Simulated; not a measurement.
# S2C6, a composed functional: a self-consistent calculation at fixed positions

Program: an electronic-structure code (development build), plane waves with its own PAW datasets. The cell is a known structure type with other elements put in, at an estimated volume, with no exact symmetry. It was generated, and needn't be a real material.

## Input

Lengths are in Å, energies in eV and positions fractional. Keys for the starting density, mixing and convergence are left out.

```yaml
crystal:
  lattice:
    - [4.18602742, -0.00882427, -0.00143264]
    - [-0.00882427, 4.18382359, 0.00138076]
    - [-0.00143264, 0.00138076, 4.18466262]
  atoms:
    - { symbol: S, position: [0.996504, 0.979007, 0.01286] }
    - { symbol: S, position: [0.498331, 0.495278, 0.524858] }
    - { symbol: C, position: [0.254107, 0.010165, 0.491438] }
    - { symbol: C, position: [0.4878, 0.756869, 0.995409] }
    - { symbol: C, position: [0.754276, 0.0229, 0.488858] }
    - { symbol: C, position: [0.494101, 0.269243, 0.994323] }
    - { symbol: C, position: [0.994373, 0.493537, 0.734609] }
    - { symbol: C, position: [0.014578, 0.486124, 0.222328] }
kpoints:
  mp_grid: { grid: [4, 4, 4], shift: [0.5, 0.0, 0.0] }
magnetization:
  spin_polarized: false
scf:
  occupations: { method: fermi_dirac }
  lower_state_search: "off"
hamiltonian:
  pseudopotentials: { kind: paw }
  xc: { exchange: b88, correlation: pbe }
basis:
  ecutwfc: 420
```

## Result

- Free energy: -3290.7618 eV per cell, -411.3452 eV per atom (its zero depends on the PAW datasets)
- Energy extrapolated to zero smearing: -3290.7148 eV per cell
- Valence electrons: 36
- k-points at the start of the run: 32
- Spin: not polarised

Electrons near each atom are the smooth valence density's integral over a sphere (radii in Å: S 1.32, C 1.06). The spheres may overlap, only waves up to 11 Å⁻¹ are summed, and the values aren't ionic charges.

| Atom | Electrons |
|---|---|
| S 1 | 5.35 |
| S 2 | 5.37 |
| C 3 | 3.28 |
| C 4 | 3.31 |
| C 5 | 3.29 |
| C 6 | 3.30 |
| C 7 | 3.30 |
| C 8 | 3.29 |

Long-wave Fourier components of the smooth valence density, as its integral over the cell times exp(-iG·r), in electrons:

| h k l | d, Å | Re | Im |
|---|---|---|---|
| 1 0 0 | 4.186 | 0.00 | -0.44 |
| 0 0 1 | 4.185 | 0.25 | 0.14 |
| 0 1 0 | 4.184 | -0.26 | -0.55 |
| 1 -1 0 | 2.965 | 0.44 | 0.08 |
| 1 0 -1 | 2.961 | 0.84 | 0.46 |
| 0 1 1 | 2.960 | 0.11 | -0.04 |
| 1 0 1 | 2.958 | 0.41 | -0.87 |
| 0 1 -1 | 2.958 | 0.26 | 1.67 |
| 1 1 0 | 2.953 | 0.88 | 0.28 |
| 1 -1 -1 | 2.421 | -0.22 | -0.16 |
| 1 -1 1 | 2.418 | 0.37 | 0.02 |
| 1 1 -1 | 2.413 | -0.22 | 0.09 |
| 1 1 1 | 2.413 | 0.09 | 0.29 |
| 2 0 0 | 2.093 | 4.35 | 0.33 |

This state isn't known to be the ground state.
